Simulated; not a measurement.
# LaPb3Ni, BLYP: a self-consistent calculation at fixed positions

Program: an electronic-structure code (development build), plane waves with its own PAW datasets. The cell is a known structure type with other elements put in, at an estimated volume. It was generated, and needn't be a real material.

## Input

Lengths are in Å, energies in eV and positions fractional. Keys for the starting density, mixing and convergence are left out.

```yaml
crystal:
  lattice:
    - [0.0, 4.942833, 0.0]
    - [4.942833, 0.0, 0.0]
    - [2.471417, 2.471417, -5.678828]
  atoms:
    - { symbol: La, position: [0.0, 0.0, 0.0] }
    - { symbol: Pb, position: [0.7615, 0.2615, 0.477] }
    - { symbol: Pb, position: [0.2615, 0.7615, 0.477] }
    - { symbol: Ni, position: [0.6553, 0.6553, 0.6894] }
    - { symbol: Pb, position: [0.4112, 0.4112, 0.1776] }
kpoints:
  mp_grid: { grid: [4, 4, 3], shift: [0.0, 0.0, 0.0] }
magnetization:
  spin_polarized: false
scf:
  occupations: { method: fermi_dirac }
  lower_state_search: "off"
hamiltonian:
  pseudopotentials: { kind: paw }
  xc: blyp
basis:
  ecutwfc: 420
```

## Result

- Free energy: -47921.5980 eV per cell, -9584.3196 eV per atom (its zero depends on the PAW datasets)
- Energy extrapolated to zero smearing: -47921.5338 eV per cell
- Valence electrons: 71
- k-points at the start of the run: 17
- Spin: not polarised

Electrons near each atom are the smooth valence density's integral over a sphere (radii in Å: La 1.40, Pb 1.40, Ni 1.38). The spheres may overlap, only waves up to 11 Å⁻¹ are summed, and the values aren't ionic charges.

| Atom | Electrons |
|---|---|
| La 1 | 8.13 |
| Pb 2 | 12.16 |
| Pb 3 | 12.16 |
| Ni 4 | 17.44 |
| Pb 5 | 12.19 |

Long-wave Fourier components of the smooth valence density, as its integral over the cell times exp(-iG·r), in electrons:

| h k l | d, Å | Re | Im |
|---|---|---|---|
| 0 0 1 | 5.679 | -16.0 | 1.75 |
| 0 1 0 | 4.532 | -11.1 | 7.67 |
| 0 1 1 | 4.532 | -11.1 | -7.67 |
| 1 0 0 | 4.532 | -11.1 | 7.67 |
| 1 0 1 | 4.532 | -11.1 | -7.67 |
| 1 1 1 | 3.495 | 10.9 | 0.00 |
| 1 -1 0 | 3.495 | 10.9 | 0.00 |
| 0 1 2 | 3.006 | 18.1 | 4.57 |
| 0 1 -1 | 3.006 | 18.1 | -4.57 |
| 1 0 2 | 3.006 | 18.1 | 4.57 |
| 1 0 -1 | 3.006 | 18.1 | -4.57 |
| 1 1 0 | 2.977 | 16.8 | -8.06 |
| 1 1 2 | 2.977 | 16.9 | 8.06 |
| 1 -1 1 | 2.977 | 16.9 | 8.06 |

This state isn't known to be the ground state.
